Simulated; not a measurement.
# V2O2I2, a composed functional: a self-consistent calculation at fixed positions

Program: an electronic-structure code (development build), plane waves with its own PAW datasets. The cell is a known structure type with other elements put in, then strained and with its atoms displaced. It was generated, and needn't be a real material.

## Input

Lengths are in Å, energies in eV and positions fractional. Keys for the starting density, mixing and convergence are left out.

```yaml
crystal:
  lattice:
    - [3.895655, -0.009955, -0.009513]
    - [-0.009955, 3.955286, -0.037966]
    - [-0.018044, -0.072009, 7.431455]
  atoms:
    - { symbol: V, position: [0.94678, 0.477327, 0.136012] }
    - { symbol: V, position: [0.525855, 0.967186, 0.833516] }
    - { symbol: O, position: [0.963771, 0.993727, 0.994245] }
    - { symbol: O, position: [0.546592, 0.534164, 0.02455] }
    - { symbol: I, position: [0.958271, 0.473854, 0.647575] }
    - { symbol: I, position: [0.471194, 0.995097, 0.362009] }
kpoints:
  mp_grid: { grid: [5, 5, 3], shift: [0.0, 0.0, 0.0] }
magnetization:
  spin_polarized: true
scf:
  occupations: { method: fermi_dirac }
hamiltonian:
  pseudopotentials: { kind: paw }
  xc: { exchange: r2scan, correlation: pbe }
basis:
  ecutwfc: 500
```

## Result

- Free energy: -22027.1459 eV per cell, -3671.1910 eV per atom (its zero depends on the PAW datasets)
- Energy extrapolated to zero smearing: -22027.1197 eV per cell
- Valence electrons: 72
- k-points at the start of the run: 38
- Spin: collinear
- Total spin moment of the cell: about 4.0 μB

Electrons near each atom are the smooth valence density's integral over a sphere (radii in Å: V 1.40, O 0.95, I 1.40). The spheres may overlap, only waves up to 11 Å⁻¹ are summed, and the values aren't ionic charges. The spin moments are the program's own, from other spheres that don't overlap.

| Atom | Electrons | Spin moment, μB |
|---|---|---|
| V 1 | 12.11 | 1.40 |
| V 2 | 11.64 | 1.93 |
| O 3 | 5.62 | -0.15 |
| O 4 | 5.69 | -0.17 |
| I 5 | 15.17 | -0.06 |
| I 6 | 15.15 | -0.07 |

Long-wave Fourier components of the smooth valence density, as its integral over the cell times exp(-iG·r), in electrons:

| h k l | d, Å | Re | Im |
|---|---|---|---|
| 0 0 1 | 7.430 | 5.90 | 1.20 |
| 0 1 0 | 3.955 | 0.25 | 0.29 |
| 1 0 0 | 3.896 | -0.59 | 8.39 |
| 0 0 2 | 3.715 | -1.34 | -1.92 |
| 0 1 -1 | 3.519 | -1.19 | 4.71 |
| 0 1 1 | 3.463 | -2.53 | -0.25 |
| 1 0 -1 | 3.457 | 4.74 | 0.62 |
| 1 0 1 | 3.443 | -0.87 | 8.87 |
| 1 -1 0 | 2.782 | -25.1 | -0.51 |
| 1 1 0 | 2.768 | -24.5 | -10.7 |
| 0 1 -2 | 2.734 | 2.56 | -32.8 |
| 1 0 -2 | 2.695 | -3.59 | 30.2 |
| 0 1 2 | 2.682 | -5.23 | 33.8 |
| 1 0 2 | 2.682 | 7.63 | -28.6 |

This state isn't known to be the ground state.
